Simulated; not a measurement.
# Ag2Zr2, r2SCAN: a self-consistent calculation at fixed positions

Program: an electronic-structure code (development build), plane waves with its own PAW datasets. The cell matches entry 1509569 of the Crystallography Open Database, at 1.018 times its volume per atom.

## Input

Lengths are in Å, energies in eV and positions fractional. Keys for the starting density, mixing and convergence are left out.

```yaml
crystal:
  lattice:
    - [3.489288, 0.0, 0.0]
    - [0.0, 3.489288, 0.0]
    - [0.0, 0.0, 6.643532]
  atoms:
    - { symbol: Ag, position: [0.0, 0.5, 0.105] }
    - { symbol: Ag, position: [0.5, 0.0, 0.895] }
    - { symbol: Zr, position: [0.0, 0.5, 0.645] }
    - { symbol: Zr, position: [0.5, 0.0, 0.355] }
kpoints:
  mp_grid: { grid: [5, 5, 3], shift: [0.0, 0.0, 0.0] }
magnetization:
  spin_polarized: false
scf:
  occupations: { method: fermi_dirac }
  lower_state_search: "off"
hamiltonian:
  pseudopotentials: { kind: paw }
  xc: r2scan
basis:
  ecutwfc: 500
```

## Result

- Free energy: -23598.4665 eV per cell, -5899.6166 eV per atom (its zero depends on the PAW datasets)
- Energy extrapolated to zero smearing: -23598.4300 eV per cell
- Valence electrons: 62
- k-points at the start of the run: 12
- Spin: not polarised

Electrons near each atom are the smooth valence density's integral over a sphere (radii in Å: Ag 1.40, Zr 1.40). The spheres may overlap, only waves up to 11 Å⁻¹ are summed, and the values aren't ionic charges.

| Atom | Electrons |
|---|---|
| Ag 1 | 18.21 |
| Ag 2 | 18.21 |
| Zr 3 | 9.92 |
| Zr 4 | 9.92 |

Long-wave Fourier components of the smooth valence density, as its integral over the cell times exp(-iG·r), in electrons:

| h k l | d, Å | Re | Im |
|---|---|---|---|
| 0 0 1 | 6.644 | 14.9 | 0.00 |
| 0 0 2 | 3.322 | 3.59 | 0.00 |
| 0 1 1 | 3.089 | 0.00 | 6.33 |
| 0 1 -1 | 3.089 | 0.00 | -6.33 |
| 1 0 1 | 3.089 | 0.00 | -6.33 |
| 1 0 -1 | 3.089 | 0.00 | 6.33 |
| 1 1 0 | 2.467 | -30.2 | 0.00 |
| 1 -1 0 | 2.467 | -30.2 | 0.00 |
| 0 1 2 | 2.406 | 0.00 | 28.5 |
| 0 1 -2 | 2.406 | 0.00 | -28.5 |
| 1 0 2 | 2.406 | 0.00 | -28.5 |
| 1 0 -2 | 2.406 | 0.00 | 28.5 |
| 1 1 1 | 2.313 | -10.8 | 0.00 |
| 1 1 -1 | 2.313 | -10.8 | 0.00 |

This state isn't known to be the ground state.
